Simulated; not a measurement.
# Se4Mo4As2, r2SCAN: a self-consistent calculation at fixed positions

Program: an electronic-structure code (development build), plane waves with its own PAW datasets. The cell is a known structure type with other elements put in, at an estimated volume. It was generated, and needn't be a real material.

## Input

Lengths are in Å, energies in eV and positions fractional. Keys for the starting density, mixing and convergence are left out.

```yaml
crystal:
  lattice:
    - [6.665042, 0.0, 0.0]
    - [0.0, 3.2585, 0.0]
    - [-2.550629, 0.0, 9.232935]
  atoms:
    - { symbol: Se, position: [0.2783, 0.25, 0.9891] }
    - { symbol: Se, position: [0.7217, 0.75, 0.0109] }
    - { symbol: Mo, position: [0.6645, 0.25, 0.4802] }
    - { symbol: Mo, position: [0.3355, 0.75, 0.5198] }
    - { symbol: As, position: [0.9971, 0.25, 0.3378] }
    - { symbol: As, position: [0.0029, 0.75, 0.6622] }
    - { symbol: Se, position: [0.526, 0.25, 0.6933] }
    - { symbol: Se, position: [0.474, 0.75, 0.3067] }
    - { symbol: Mo, position: [0.8943, 0.25, 0.8857] }
    - { symbol: Mo, position: [0.1057, 0.75, 0.1143] }
kpoints:
  mp_grid: { grid: [3, 6, 2], shift: [0.0, 0.0, 0.5] }
magnetization:
  spin_polarized: false
scf:
  occupations: { method: fermi_dirac }
  lower_state_search: "off"
hamiltonian:
  pseudopotentials: { kind: paw }
  xc: r2scan
basis:
  ecutwfc: 500
```

## Result

- Free energy: -51515.6210 eV per cell, -5151.5621 eV per atom (its zero depends on the PAW datasets)
- Energy extrapolated to zero smearing: -51515.5618 eV per cell
- Valence electrons: 150
- k-points at the start of the run: 12
- Spin: not polarised

Electrons near each atom are the smooth valence density's integral over a sphere (radii in Å: Se 1.40, Mo 1.40, As 1.40). The spheres may overlap, only waves up to 11 Å⁻¹ are summed, and the values aren't ionic charges.

| Atom | Electrons |
|---|---|
| Se 1 | 15.26 |
| Se 2 | 15.26 |
| Mo 3 | 12.72 |
| Mo 4 | 12.72 |
| As 5 | 13.90 |
| As 6 | 13.90 |
| Se 7 | 15.44 |
| Se 8 | 15.44 |
| Mo 9 | 12.73 |
| Mo 10 | 12.73 |

Long-wave Fourier components of the smooth valence density, as its integral over the cell times exp(-iG·r), in electrons:

| h k l | d, Å | Re | Im |
|---|---|---|---|
| 0 0 1 | 9.233 | -1.38 | 0.00 |
| 1 0 -1 | 6.088 | 26.1 | 0.00 |
| 1 0 1 | 4.717 | 6.93 | 0.00 |
| 0 0 2 | 4.617 | 18.7 | 0.00 |
| 1 0 -2 | 4.336 | 6.92 | 0.00 |
| 1 0 2 | 3.350 | -11.8 | 0.00 |
| 2 0 -1 | 3.321 | -23.9 | 0.00 |
| 2 0 0 | 3.212 | 17.4 | 0.00 |
| 1 0 -3 | 3.118 | -4.70 | 0.00 |
| 0 0 3 | 3.078 | 38.1 | 0.00 |
| 0 1 1 | 3.073 | 13.1 | 0.00 |
| 0 1 -1 | 3.073 | -13.1 | 0.00 |
| 2 0 -2 | 3.044 | -33.9 | 0.00 |
| 1 1 0 | 2.906 | 4.66 | 0.00 |

This state isn't known to be the ground state.
